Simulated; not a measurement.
# CdMgC2O6, r2SCAN: a self-consistent calculation at fixed positions

Program: an electronic-structure code (development build), plane waves with its own PAW datasets. The cell matches entry 9000106 of the Crystallography Open Database, at 1.003 times its volume per atom.

## Input

Lengths are in Å, energies in eV and positions fractional. Keys for the starting density, mixing and convergence are left out.

```yaml
crystal:
  lattice:
    - [2.39109, 4.141487, 0.0]
    - [-2.39109, 4.141487, 0.0]
    - [0.0, -2.760991, 5.219324]
  atoms:
    - { symbol: Cd, position: [0.0, 0.0, 0.0] }
    - { symbol: Mg, position: [0.5, 0.5, 0.5] }
    - { symbol: C, position: [0.2435, 0.2435, 0.7305] }
    - { symbol: C, position: [0.7565, 0.7565, 0.2695] }
    - { symbol: O, position: [0.7618, 0.7662, 0.8367] }
    - { symbol: O, position: [0.3087, 0.7618, 0.8367] }
    - { symbol: O, position: [0.7662, 0.3087, 0.8367] }
    - { symbol: O, position: [0.2382, 0.2338, 0.1633] }
    - { symbol: O, position: [0.6913, 0.2382, 0.1633] }
    - { symbol: O, position: [0.2338, 0.6913, 0.1633] }
kpoints:
  mp_grid: { grid: [5, 5, 4], shift: [0.5, 0.5, 0.5] }
magnetization:
  spin_polarized: false
scf:
  occupations: { method: fermi_dirac }
  lower_state_search: "off"
hamiltonian:
  pseudopotentials: { kind: paw }
  xc: r2scan
basis:
  ecutwfc: 500
```

## Result

- Free energy: -14071.4172 eV per cell, -1407.1417 eV per atom (its zero depends on the PAW datasets)
- Energy extrapolated to zero smearing: -14071.3486 eV per cell
- Valence electrons: 74
- k-points at the start of the run: 50
- Spin: not polarised

Electrons near each atom are the smooth valence density's integral over a sphere (radii in Å: Cd 1.40, Mg 1.40, C 1.06, O 0.95). The spheres may overlap, only waves up to 11 Å⁻¹ are summed, and the values aren't ionic charges.

| Atom | Electrons |
|---|---|
| Cd 1 | 22.74 |
| Mg 2 | 9.16 |
| C 3 | 2.77 |
| C 4 | 2.77 |
| O 5 | 5.70 |
| O 6 | 5.70 |
| O 7 | 5.70 |
| O 8 | 5.70 |
| O 9 | 5.70 |
| O 10 | 5.70 |

Long-wave Fourier components of the smooth valence density, as its integral over the cell times exp(-iG·r), in electrons:

| h k l | d, Å | Re | Im |
|---|---|---|---|
| 0 0 1 | 5.219 | 24.7 | 0.00 |
| 0 1 0 | 4.004 | 5.90 | 0.00 |
| 1 0 0 | 4.004 | 5.90 | 0.00 |
| 1 1 -1 | 4.004 | 5.90 | 0.00 |
| 0 1 -1 | 3.661 | 25.4 | 0.00 |
| 1 0 -1 | 3.661 | 25.4 | 0.00 |
| 1 1 0 | 3.661 | 25.4 | 0.00 |
| 0 1 1 | 2.845 | 14.6 | 0.00 |
| 1 0 1 | 2.845 | 14.6 | 0.00 |
| 1 1 -2 | 2.845 | 14.6 | 0.00 |
| 0 0 2 | 2.610 | 4.06 | 0.00 |
| 0 1 -2 | 2.498 | 13.4 | 0.00 |
| 1 0 -2 | 2.498 | 13.4 | 0.00 |
| 1 1 1 | 2.498 | 13.4 | 0.00 |

This state isn't known to be the ground state.
